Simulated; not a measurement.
# Cd3Pd3La3, PBE: a self-consistent calculation at fixed positions

Program: an electronic-structure code (development build), plane waves with its own PAW datasets. The cell is a known structure type with other elements put in, at an estimated volume. It was generated, and needn't be a real material.

## Input

Lengths are in Å, energies in eV and positions fractional. Keys for the starting density, mixing and convergence are left out.

```yaml
crystal:
  lattice:
    - [3.836683, 6.645329, 0.0]
    - [-3.836683, 6.645329, 0.0]
    - [0.0, 0.0, 4.059213]
  atoms:
    - { symbol: Cd, position: [0.75076, 0.24924, 0.5] }
    - { symbol: Cd, position: [0.24924, 0.0, 0.5] }
    - { symbol: Cd, position: [0.0, 0.75076, 0.5] }
    - { symbol: Pd, position: [0.0, 0.0, 0.0] }
    - { symbol: La, position: [0.40929, 0.59071, 0.0] }
    - { symbol: La, position: [0.59071, 0.0, 0.0] }
    - { symbol: La, position: [0.0, 0.40929, 0.0] }
    - { symbol: Pd, position: [0.6667, 0.6666, 0.5] }
    - { symbol: Pd, position: [0.3333, 0.3334, 0.5] }
kpoints:
  mp_grid: { grid: [3, 3, 5], shift: [0.0, 0.0, 0.0] }
magnetization:
  spin_polarized: false
scf:
  occupations: { method: fermi_dirac }
  lower_state_search: "off"
hamiltonian:
  pseudopotentials: { kind: paw }
  xc: pbe
basis:
  ecutwfc: 420
```

## Result

- Free energy: -64438.2978 eV per cell, -7159.8109 eV per atom (its zero depends on the PAW datasets)
- Energy extrapolated to zero smearing: -64438.1780 eV per cell
- Valence electrons: 147
- k-points at the start of the run: 12
- Spin: not polarised

Electrons near each atom are the smooth valence density's integral over a sphere (radii in Å: Cd 1.40, Pd 1.40, La 1.40). The spheres may overlap, only waves up to 11 Å⁻¹ are summed, and the values aren't ionic charges.

| Atom | Electrons |
|---|---|
| Cd 1 | 18.86 |
| Cd 2 | 18.87 |
| Cd 3 | 18.86 |
| Pd 4 | 17.36 |
| La 5 | 8.24 |
| La 6 | 8.24 |
| La 7 | 8.24 |
| Pd 8 | 17.34 |
| Pd 9 | 17.34 |

Long-wave Fourier components of the smooth valence density, as its integral over the cell times exp(-iG·r), in electrons:

| h k l | d, Å | Re | Im |
|---|---|---|---|
| 0 1 0 | 6.645 | 12.5 | 0.00 |
| 1 0 0 | 6.645 | 12.5 | 0.00 |
| 1 1 0 | 6.645 | 12.5 | 0.00 |
| 0 0 1 | 4.059 | -43.6 | 0.00 |
| 1 -1 0 | 3.837 | 18.6 | -19.6 |
| 1 2 0 | 3.837 | 18.6 | -19.6 |
| 2 1 0 | 3.837 | 18.6 | 19.6 |
| 0 1 1 | 3.464 | 7.70 | 0.00 |
| 0 1 -1 | 3.464 | 7.70 | 0.00 |
| 1 0 1 | 3.464 | 7.69 | 0.00 |
| 1 0 -1 | 3.464 | 7.69 | 0.00 |
| 1 1 1 | 3.464 | 7.69 | 0.00 |
| 1 1 -1 | 3.464 | 7.69 | 0.00 |
| 0 2 0 | 3.323 | -5.72 | 0.00 |

This state isn't known to be the ground state.
